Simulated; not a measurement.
# Se4Ga4, PBE: a self-consistent calculation at fixed positions

Program: an electronic-structure code (development build), plane waves with its own PAW datasets. The cell matches entry 2105478 of the Crystallography Open Database, at 0.978 times its volume per atom.

## Input

Lengths are in Å, energies in eV and positions fractional. Keys for the starting density, mixing and convergence are left out.

```yaml
crystal:
  lattice:
    - [1.857398, 3.217105, 0.0]
    - [-1.857398, 3.217105, 0.0]
    - [0.0, 0.0, 15.79905]
  atoms:
    - { symbol: Se, position: [0.6667, 0.6666, 0.15] }
    - { symbol: Se, position: [0.6666, 0.6667, 0.85] }
    - { symbol: Ga, position: [0.3333, 0.3334, 0.425] }
    - { symbol: Ga, position: [0.3334, 0.3333, 0.575] }
    - { symbol: Ga, position: [0.0, 0.0, 0.075] }
    - { symbol: Ga, position: [0.0, 0.0, 0.925] }
    - { symbol: Se, position: [0.0, 0.0, 0.35] }
    - { symbol: Se, position: [0.0, 0.0, 0.65] }
kpoints:
  mp_grid: { grid: [6, 6, 2], shift: [0.0, 0.0, 0.0] }
magnetization:
  spin_polarized: false
scf:
  occupations: { method: fermi_dirac }
  lower_state_search: "off"
hamiltonian:
  pseudopotentials: { kind: paw }
  xc: pbe
basis:
  ecutwfc: 420
```

## Result

- Free energy: -37012.8298 eV per cell, -4626.6037 eV per atom (its zero depends on the PAW datasets)
- Energy extrapolated to zero smearing: -37012.8297 eV per cell
- Valence electrons: 116
- k-points at the start of the run: 26
- Spin: not polarised

Electrons near each atom are the smooth valence density's integral over a sphere (radii in Å: Se 1.40, Ga 1.40). The spheres may overlap, only waves up to 11 Å⁻¹ are summed, and the values aren't ionic charges.

| Atom | Electrons |
|---|---|
| Se 1 | 15.14 |
| Se 2 | 15.14 |
| Ga 3 | 12.22 |
| Ga 4 | 12.22 |
| Ga 5 | 12.22 |
| Ga 6 | 12.22 |
| Se 7 | 15.14 |
| Se 8 | 15.14 |

Long-wave Fourier components of the smooth valence density, as its integral over the cell times exp(-iG·r), in electrons:

| h k l | d, Å | Re | Im |
|---|---|---|---|
| 0 0 2 | 7.899 | 9.97 | 0.00 |
| 0 0 4 | 3.950 | -53.3 | 0.00 |
| 0 1 0 | 3.217 | 20.9 | 3.44 |
| 1 0 0 | 3.217 | 20.9 | 3.44 |
| 1 1 0 | 3.217 | 20.9 | -3.45 |
| 0 1 1 | 3.152 | 5.04 | 25.9 |
| 0 1 -1 | 3.152 | 5.04 | 25.9 |
| 1 0 1 | 3.152 | 5.04 | 25.9 |
| 1 0 -1 | 3.152 | 5.04 | 25.9 |
| 1 1 1 | 3.152 | 5.04 | -25.9 |
| 1 1 -1 | 3.152 | 5.04 | -25.9 |
| 0 1 2 | 2.979 | 2.02 | -15.0 |
| 0 1 -2 | 2.979 | 2.03 | -15.0 |
| 1 0 2 | 2.979 | 2.03 | -15.0 |

This state isn't known to be the ground state.
